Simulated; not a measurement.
# NaBiF3, a composed functional: a self-consistent calculation at fixed positions

Program: an electronic-structure code (development build), plane waves with its own PAW datasets. The cell is a known structure type with other elements put in, at an estimated volume, with no exact symmetry. It was generated, and needn't be a real material.

## Input

Lengths are in Å, energies in eV and positions fractional. Keys for the starting density, mixing and convergence are left out.

```yaml
crystal:
  lattice:
    - [4.00512716, 0.00756877, -0.06680962]
    - [0.00756877, 3.97354183, 0.02254439]
    - [-0.06680962, 0.02254439, 3.93254677]
  atoms:
    - { symbol: Na, position: [0.497154, 0.484716, 0.494701] }
    - { symbol: Bi, position: [0.985509, 0.056333, 0.042402] }
    - { symbol: F, position: [0.543241, 0.978601, 0.015304] }
    - { symbol: F, position: [0.977666, 0.521875, 0.971591] }
    - { symbol: F, position: [0.016704, 0.011241, 0.538924] }
kpoints:
  mp_grid: { grid: [5, 5, 5], shift: [0.0, 0.0, 0.5] }
magnetization:
  spin_polarized: false
scf:
  occupations: { method: fermi_dirac, width: 0.02 }
  lower_state_search: "off"
hamiltonian:
  pseudopotentials: { kind: paw }
  xc: { exchange: pbe, correlation: lyp }
basis:
  ecutwfc: 420
```

## Result

- Free energy: -16289.2393 eV per cell, -3257.8479 eV per atom (its zero depends on the PAW datasets)
- Energy extrapolated to zero smearing: -16289.2383 eV per cell
- Valence electrons: 45
- k-points at the start of the run: 63
- Spin: not polarised

Electrons near each atom are the smooth valence density's integral over a sphere (radii in Å: Na 1.40, Bi 1.40, F 0.96). The spheres may overlap, only waves up to 11 Å⁻¹ are summed, and the values aren't ionic charges.

| Atom | Electrons |
|---|---|
| Na 1 | 8.40 |
| Bi 2 | 14.07 |
| F 3 | 6.94 |
| F 4 | 6.92 |
| F 5 | 6.92 |

Long-wave Fourier components of the smooth valence density, as its integral over the cell times exp(-iG·r), in electrons:

| h k l | d, Å | Re | Im |
|---|---|---|---|
| 1 0 0 | 4.003 | 8.85 | 2.54 |
| 0 1 0 | 3.973 | 8.10 | -2.94 |
| 0 0 1 | 3.931 | 8.36 | -0.94 |
| 1 0 -1 | 2.853 | 8.34 | 2.44 |
| 1 1 0 | 2.826 | 8.24 | -1.47 |
| 1 -1 0 | 2.814 | 8.49 | 3.03 |
| 0 1 1 | 2.811 | 7.36 | -1.83 |
| 0 1 -1 | 2.778 | 8.65 | 1.73 |
| 1 0 1 | 2.759 | 8.64 | 4.28 |
| 1 -1 -1 | 2.324 | -14.9 | 4.38 |
| 1 1 -1 | 2.312 | -13.9 | 0.20 |
| 1 1 1 | 2.278 | -14.0 | -1.63 |
| 1 -1 1 | 2.255 | -12.7 | 2.59 |
| 2 0 0 | 2.002 | 21.1 | -0.90 |

This state isn't known to be the ground state.
